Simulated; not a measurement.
# V2Zr2Si2, PBE: a self-consistent calculation at fixed positions

Program: an electronic-structure code (development build), plane waves with its own PAW datasets. The cell matches entry 9008332 of the Crystallography Open Database, at 0.985 times its volume per atom.

## Input

Lengths are in Å, energies in eV and positions fractional. Keys for the starting density, mixing and convergence are left out.

```yaml
crystal:
  lattice:
    - [3.676376, 0.0, 0.0]
    - [0.0, 3.676376, 0.0]
    - [0.0, 0.0, 7.17565]
  atoms:
    - { symbol: V, position: [0.0, 0.0, 0.0] }
    - { symbol: V, position: [0.5, 0.5, 0.0] }
    - { symbol: Zr, position: [0.5, 0.0, 0.64] }
    - { symbol: Zr, position: [0.0, 0.5, 0.36] }
    - { symbol: Si, position: [0.5, 0.0, 0.255] }
    - { symbol: Si, position: [0.0, 0.5, 0.745] }
kpoints:
  mp_grid: { grid: [5, 5, 3], shift: [0.0, 0.0, 0.5] }
magnetization:
  spin_polarized: false
scf:
  occupations: { method: fermi_dirac }
  lower_state_search: "off"
hamiltonian:
  pseudopotentials: { kind: paw }
  xc: pbe
basis:
  ecutwfc: 420
```

## Result

- Free energy: -15468.6907 eV per cell, -2578.1151 eV per atom (its zero depends on the PAW datasets)
- Energy extrapolated to zero smearing: -15468.6393 eV per cell
- Valence electrons: 58
- k-points at the start of the run: 12
- Spin: not polarised

Electrons near each atom are the smooth valence density's integral over a sphere (radii in Å: V 1.40, Zr 1.40, Si 1.40). The spheres may overlap, only waves up to 11 Å⁻¹ are summed, and the values aren't ionic charges.

| Atom | Electrons |
|---|---|
| V 1 | 12.40 |
| V 2 | 12.40 |
| Zr 3 | 10.15 |
| Zr 4 | 10.15 |
| Si 5 | 3.78 |
| Si 6 | 3.78 |

Long-wave Fourier components of the smooth valence density, as its integral over the cell times exp(-iG·r), in electrons:

| h k l | d, Å | Re | Im |
|---|---|---|---|
| 0 0 1 | 7.176 | 10.3 | 0.00 |
| 0 0 2 | 3.588 | 12.8 | 0.00 |
| 0 1 1 | 3.272 | 0.00 | 7.28 |
| 0 1 -1 | 3.272 | 0.00 | -7.28 |
| 1 0 1 | 3.272 | 0.00 | -7.28 |
| 1 0 -1 | 3.272 | 0.00 | 7.28 |
| 1 1 0 | 2.600 | 3.70 | 0.00 |
| 1 -1 0 | 2.600 | 3.70 | 0.00 |
| 0 1 2 | 2.568 | 0.00 | -9.32 |
| 0 1 -2 | 2.568 | 0.00 | 9.32 |
| 1 0 2 | 2.568 | 0.00 | 9.32 |
| 1 0 -2 | 2.568 | 0.00 | -9.32 |
| 1 1 1 | 2.444 | 19.7 | 0.00 |
| 1 1 -1 | 2.444 | 19.7 | 0.00 |

This state isn't known to be the ground state.
